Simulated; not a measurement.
# C2PtRb2, a composed functional: a self-consistent calculation at fixed positions

Program: an electronic-structure code (development build), plane waves with its own PAW datasets. The cell matches entry 1526414 of the Crystallography Open Database, at 1.026 times its volume per atom.

## Input

Lengths are in Å, energies in eV and positions fractional. Keys for the starting density, mixing and convergence are left out.

```yaml
crystal:
  lattice:
    - [5.415482, 0.0, 0.0]
    - [-2.707741, 4.689948, 0.0]
    - [0.0, 0.0, 5.269928]
  atoms:
    - { symbol: C, position: [0.0, 0.0, 0.3794] }
    - { symbol: C, position: [0.0, 0.0, 0.6206] }
    - { symbol: Pt, position: [0.0, 0.0, 0.0] }
    - { symbol: Rb, position: [0.3333, 0.6667, 0.2758] }
    - { symbol: Rb, position: [0.6667, 0.3333, 0.7242] }
kpoints:
  mp_grid: { grid: [2, 2, 2], shift: [0, 0, 0] }
magnetization:
  spin_polarized: false
scf:
  occupations: { method: fermi_dirac }
hamiltonian:
  pseudopotentials: { kind: paw }
  xc: { exchange: pbe, correlation: pbe, exx: { coeff: 0.333 } }
basis:
  ecutwfc: 420
```

## Result

The hybrid ran on the mesh above. Its free energy and density were then corrected to a 4×4×4 mesh, by adding the change that a PBE run showed between the two meshes.

- Free energy: -19565.7119 eV per cell, -3913.1424 eV per atom (its zero depends on the PAW datasets)
- Valence electrons: 44
- k-points at the start of the run: 6
- Spin: not polarised

Electrons near each atom are the smooth valence density's integral over a sphere (radii in Å: C 1.06, Pt 1.40, Rb 1.40). The spheres may overlap, only waves up to 11 Å⁻¹ are summed, and the values aren't ionic charges.

| Atom | Electrons |
|---|---|
| C 1 | 4.29 |
| C 2 | 4.29 |
| Pt 3 | 17.29 |
| Rb 4 | 7.47 |
| Rb 5 | 7.47 |

Long-wave Fourier components of the smooth valence density, as its integral over the cell times exp(-iG·r), in electrons:

| h k l | d, Å | Re | Im |
|---|---|---|---|
| 0 0 1 | 5.270 | 8.18 | 0.00 |
| 0 1 0 | 4.690 | 15.0 | 0.00 |
| 1 0 0 | 4.690 | 15.0 | 0.00 |
| 1 -1 0 | 4.690 | 15.0 | 0.00 |
| 0 1 1 | 3.503 | 17.8 | 0.00 |
| 0 1 -1 | 3.503 | 0.69 | 0.00 |
| 1 0 1 | 3.503 | 0.69 | 0.00 |
| 1 0 -1 | 3.503 | 17.8 | 0.00 |
| 1 -1 1 | 3.503 | 17.8 | 0.00 |
| 1 -1 -1 | 3.503 | 0.70 | 0.00 |
| 1 1 0 | 2.708 | 20.9 | 0.00 |
| 1 -2 0 | 2.708 | 20.9 | 0.00 |
| 2 -1 0 | 2.708 | 20.9 | 0.00 |
| 0 0 2 | 2.635 | 3.35 | 0.00 |

This state isn't known to be the ground state.
